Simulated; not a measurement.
# H2I4O2, r2SCAN: a self-consistent calculation at fixed positions

Program: an electronic-structure code (development build), plane waves with its own PAW datasets. The cell is a known structure type with other elements put in, at an estimated volume, with no exact symmetry. It was generated, and needn't be a real material.

## Input

Lengths are in Å, energies in eV and positions fractional. Keys for the starting density, mixing and convergence are left out.

```yaml
crystal:
  lattice:
    - [0.00459825, 3.64331397, 0.00790278]
    - [7.25302893, -1.81254812, -0.01608542]
    - [1.88426473, -0.01238052, -6.80317501]
  atoms:
    - { symbol: H, position: [0.99914, 0.99258, 0.705766] }
    - { symbol: H, position: [0.982318, 0.003239, 0.288816] }
    - { symbol: I, position: [0.173893, 0.266979, 0.932886] }
    - { symbol: I, position: [0.871273, 0.751653, 0.07051] }
    - { symbol: I, position: [0.137327, 0.315325, 0.414466] }
    - { symbol: I, position: [0.819682, 0.697199, 0.579376] }
    - { symbol: O, position: [0.506133, 0.994709, 0.699792] }
    - { symbol: O, position: [0.511355, 0.995218, 0.285416] }
kpoints:
  mp_grid: { grid: [5, 3, 3], shift: [0.5, 0.5, 0.0] }
magnetization:
  spin_polarized: false
scf:
  occupations: { method: fermi_dirac }
  lower_state_search: "off"
hamiltonian:
  pseudopotentials: { kind: paw }
  xc: r2scan
basis:
  ecutwfc: 500
```

## Result

- Free energy: -31267.1260 eV per cell, -3908.3908 eV per atom (its zero depends on the PAW datasets)
- Energy extrapolated to zero smearing: -31266.9325 eV per cell
- Valence electrons: 82
- k-points at the start of the run: 23
- Spin: not polarised

Electrons near each atom are the smooth valence density's integral over a sphere (radii in Å: H 0.66, I 1.40, O 0.95). The spheres may overlap, only waves up to 11 Å⁻¹ are summed, and the values aren't ionic charges.

| Atom | Electrons |
|---|---|
| H 1 | 0.37 |
| H 2 | 0.38 |
| I 3 | 14.85 |
| I 4 | 14.84 |
| I 5 | 14.83 |
| I 6 | 14.82 |
| O 7 | 5.27 |
| O 8 | 5.27 |

Long-wave Fourier components of the smooth valence density, as its integral over the cell times exp(-iG·r), in electrons:

| h k l | d, Å | Re | Im |
|---|---|---|---|
| 0 1 0 | 6.989 | 0.76 | 0.88 |
| 0 0 1 | 6.800 | -2.26 | -0.94 |
| 0 1 1 | 5.698 | 3.09 | -0.89 |
| 0 1 -1 | 4.327 | 4.93 | -0.56 |
| 1 0 0 | 3.529 | 16.7 | 0.37 |
| 1 -1 0 | 3.522 | 22.3 | 1.73 |
| 0 2 1 | 3.515 | -2.09 | 1.12 |
| 0 2 0 | 3.494 | -28.1 | 4.55 |
| 0 1 2 | 3.443 | 21.0 | -2.37 |
| 0 0 2 | 3.400 | 16.6 | -0.62 |
| 1 -1 -1 | 3.224 | 3.47 | -4.80 |
| 1 0 1 | 3.217 | 2.05 | -5.73 |
| 1 0 -1 | 3.054 | 4.55 | -0.84 |
| 1 -1 1 | 3.040 | 9.32 | -1.38 |

This state isn't known to be the ground state.
